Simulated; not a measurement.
# Bi4Cd3S9, a composed functional: a self-consistent calculation at fixed positions

Program: an electronic-structure code (development build), plane waves with its own PAW datasets. The cell is a known structure type with other elements put in, at an estimated volume, with no exact symmetry. It was generated, and needn't be a real material.

## Input

Lengths are in Å, energies in eV and positions fractional. Keys for the starting density, mixing and convergence are left out.

```yaml
crystal:
  lattice:
    - [-0.06452626, 3.94228797, -0.0339821]
    - [6.53578796, -2.07696531, -0.04448408]
    - [2.7071739, 0.08468095, -14.96644015]
  atoms:
    - { symbol: Bi, position: [0.77547, 0.546836, 0.87786] }
    - { symbol: Bi, position: [0.320873, 0.505177, 0.122655] }
    - { symbol: Bi, position: [0.372343, 0.668814, 0.582768] }
    - { symbol: Bi, position: [0.693042, 0.299507, 0.434665] }
    - { symbol: Cd, position: [0.044648, 0.06176, 0.69295] }
    - { symbol: Cd, position: [0.011108, 0.897606, 0.307355] }
    - { symbol: Cd, position: [0.922325, 0.011709, 0.996421] }
    - { symbol: S, position: [0.63752, 0.299703, 0.031184] }
    - { symbol: S, position: [0.364615, 0.720987, 0.950319] }
    - { symbol: S, position: [0.0917, 0.198664, 0.836798] }
    - { symbol: S, position: [0.886269, 0.75866, 0.174971] }
    - { symbol: S, position: [0.067707, 0.012143, 0.5136] }
    - { symbol: S, position: [0.724617, 0.432827, 0.602539] }
    - { symbol: S, position: [0.246453, 0.566444, 0.386824] }
    - { symbol: S, position: [0.501364, 0.845267, 0.726512] }
    - { symbol: S, position: [0.658836, 0.198326, 0.255259] }
kpoints:
  mp_grid: { grid: [5, 3, 2], shift: [0.0, 0.5, 0.0] }
magnetization:
  spin_polarized: false
scf:
  occupations: { method: fermi_dirac }
  lower_state_search: "off"
hamiltonian:
  pseudopotentials: { kind: paw }
  xc: { exchange: pbe, correlation: none }
basis:
  ecutwfc: 420
```

## Result

- Free energy: -81547.7017 eV per cell, -5096.7314 eV per atom (its zero depends on the PAW datasets)
- Energy extrapolated to zero smearing: -81547.6998 eV per cell
- Valence electrons: 174
- k-points at the start of the run: 16
- Spin: not polarised

Electrons near each atom are the smooth valence density's integral over a sphere (radii in Å: Bi 1.40, Cd 1.40, S 1.32). The spheres may overlap, only waves up to 11 Å⁻¹ are summed, and the values aren't ionic charges.

| Atom | Electrons |
|---|---|
| Bi 1 | 12.69 |
| Bi 2 | 12.65 |
| Bi 3 | 12.81 |
| Bi 4 | 12.76 |
| Cd 5 | 18.90 |
| Cd 6 | 18.63 |
| Cd 7 | 18.62 |
| S 8 | 5.37 |
| S 9 | 5.42 |
| S 10 | 5.27 |
| S 11 | 5.36 |
| S 12 | 5.30 |
| S 13 | 5.47 |
| S 14 | 5.41 |
| S 15 | 5.52 |
| S 16 | 5.19 |

Long-wave Fourier components of the smooth valence density, as its integral over the cell times exp(-iG·r), in electrons:

| h k l | d, Å | Re | Im |
|---|---|---|---|
| 0 0 1 | 14.938 | 1.74 | 2.40 |
| 0 0 2 | 7.469 | 7.73 | -1.22 |
| 0 1 0 | 6.386 | 14.2 | 4.97 |
| 0 1 1 | 6.316 | 2.36 | 5.83 |
| 0 1 -1 | 5.510 | -5.33 | -3.07 |
| 0 1 2 | 5.378 | -11.4 | -5.61 |
| 0 0 3 | 4.979 | 26.8 | 5.87 |
| 0 1 -2 | 4.458 | -17.5 | -8.30 |
| 0 1 3 | 4.342 | 22.6 | 2.04 |
| 1 -1 0 | 3.803 | 31.0 | 2.40 |
| 0 0 4 | 3.735 | -1.09 | 3.35 |
| 1 0 0 | 3.728 | 28.7 | 6.65 |
| 1 -1 -1 | 3.720 | 24.3 | 3.15 |
| 1 0 1 | 3.680 | 6.79 | 8.50 |

This state isn't known to be the ground state.
